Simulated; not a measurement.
# Li4S6Tm2, PBE +U: a self-consistent calculation at fixed positions

Program: an electronic-structure code (development build), plane waves with its own PAW datasets. The cell is a known structure type with other elements put in, at an estimated volume. It was generated, and needn't be a real material.

## Input

Lengths are in Å, energies in eV and positions fractional. Keys for the starting density, mixing and convergence are left out.

```yaml
crystal:
  lattice:
    - [5.4544428, 2.53701704, 0.0]
    - [-5.4544428, 7.6110491, 0.0]
    - [0.0, 0.0, -3.98174309]
  atoms:
    - { symbol: Li, position: [0.48925, 0.17025, 0.5], spin: 0.68 }
    - { symbol: Li, position: [0.98925, 0.67025, 0.5], spin: 0.68 }
    - { symbol: Li, position: [0.01075, 0.32975, 0.5], spin: 0.68 }
    - { symbol: Li, position: [0.51075, 0.82975, 0.5], spin: 0.68 }
    - { symbol: S, position: [0.25, 0.25, 0.0], spin: 0.68 }
    - { symbol: S, position: [0.75, 0.75, 0.0], spin: 0.68 }
    - { symbol: S, position: [0.28535, 0.57155, 0.5], spin: 0.68 }
    - { symbol: S, position: [0.78535, 0.07155, 0.5], spin: 0.68 }
    - { symbol: S, position: [0.21465, 0.92845, 0.5], spin: 0.68 }
    - { symbol: S, position: [0.71465, 0.42845, 0.5], spin: 0.68 }
    - { symbol: Tm, position: [0.0, 0.0, 0.0], spin: 0.68 }
    - { symbol: Tm, position: [0.5, 0.5, 0.0], spin: 0.68 }
kpoints:
  mp_grid: { grid: [3, 2, 5], shift: [0.5, 0.0, 0.0] }
magnetization:
  spin_polarized: true
scf:
  occupations: { method: fermi_dirac }
  lower_state_search: "off"
hamiltonian:
  pseudopotentials: { kind: paw }
  xc: pbe
  hubbard:
    projectors: all-electron-ortho-atomic
    sites: [{ species: Tm, l: f, u_eff: 3.41 }]
total_charge: -1
basis:
  ecutwfc: 420
```

## Result

- Free energy: -32061.0802 eV per cell, -2671.7567 eV per atom (its zero depends on the PAW datasets)
- Valence electrons: 95
- Spin: collinear
- Total spin moment of the cell: about 3.5 μB

Electrons near each atom are the smooth valence density's integral over a sphere (radii in Å: Li 1.40, S 1.32, Tm 1.40). The spheres may overlap, only waves up to 11 Å⁻¹ are summed, and the values aren't ionic charges. The spin moments are the program's own, from other spheres that don't overlap.

| Atom | Electrons | Spin moment, μB |
|---|---|---|
| Li 1 | 3.05 | 0.00 |
| Li 2 | 3.05 | 0.00 |
| Li 3 | 3.05 | 0.00 |
| Li 4 | 3.05 | 0.00 |
| S 5 | 5.50 | -0.01 |
| S 6 | 5.50 | -0.01 |
| S 7 | 5.55 | -0.02 |
| S 8 | 5.55 | -0.02 |
| S 9 | 5.55 | -0.02 |
| S 10 | 5.55 | -0.02 |
| Tm 11 | 21.14 | 1.84 |
| Tm 12 | 21.14 | 1.84 |

Long-wave Fourier components of the smooth valence density, as its integral over the cell times exp(-iG·r), in electrons:

| h k l | d, Å | Re | Im |
|---|---|---|---|
| 1 -1 0 | 5.454 | 41.0 | 0.00 |
| 1 1 0 | 4.601 | 35.1 | 0.00 |
| 0 2 0 | 4.601 | 35.1 | 0.00 |
| 0 0 1 | 3.982 | 19.4 | 0.00 |
| 1 -1 1 | 3.216 | 44.6 | 0.00 |
| 1 -1 -1 | 3.216 | 44.6 | 0.00 |
| 1 1 1 | 3.011 | 23.1 | 0.00 |
| 1 1 -1 | 3.011 | 23.1 | 0.00 |
| 0 2 1 | 3.011 | 23.1 | 0.00 |
| 0 2 -1 | 3.011 | 23.1 | 0.00 |
| 2 0 0 | 2.956 | 23.5 | 0.00 |
| 1 -3 0 | 2.956 | 23.5 | 0.00 |
| 2 -2 0 | 2.727 | 21.5 | 0.00 |
| 1 3 0 | 2.537 | 46.1 | 0.00 |

This state isn't known to be the ground state. An open f shell has many self-consistent states, and a run often ends in a higher one.
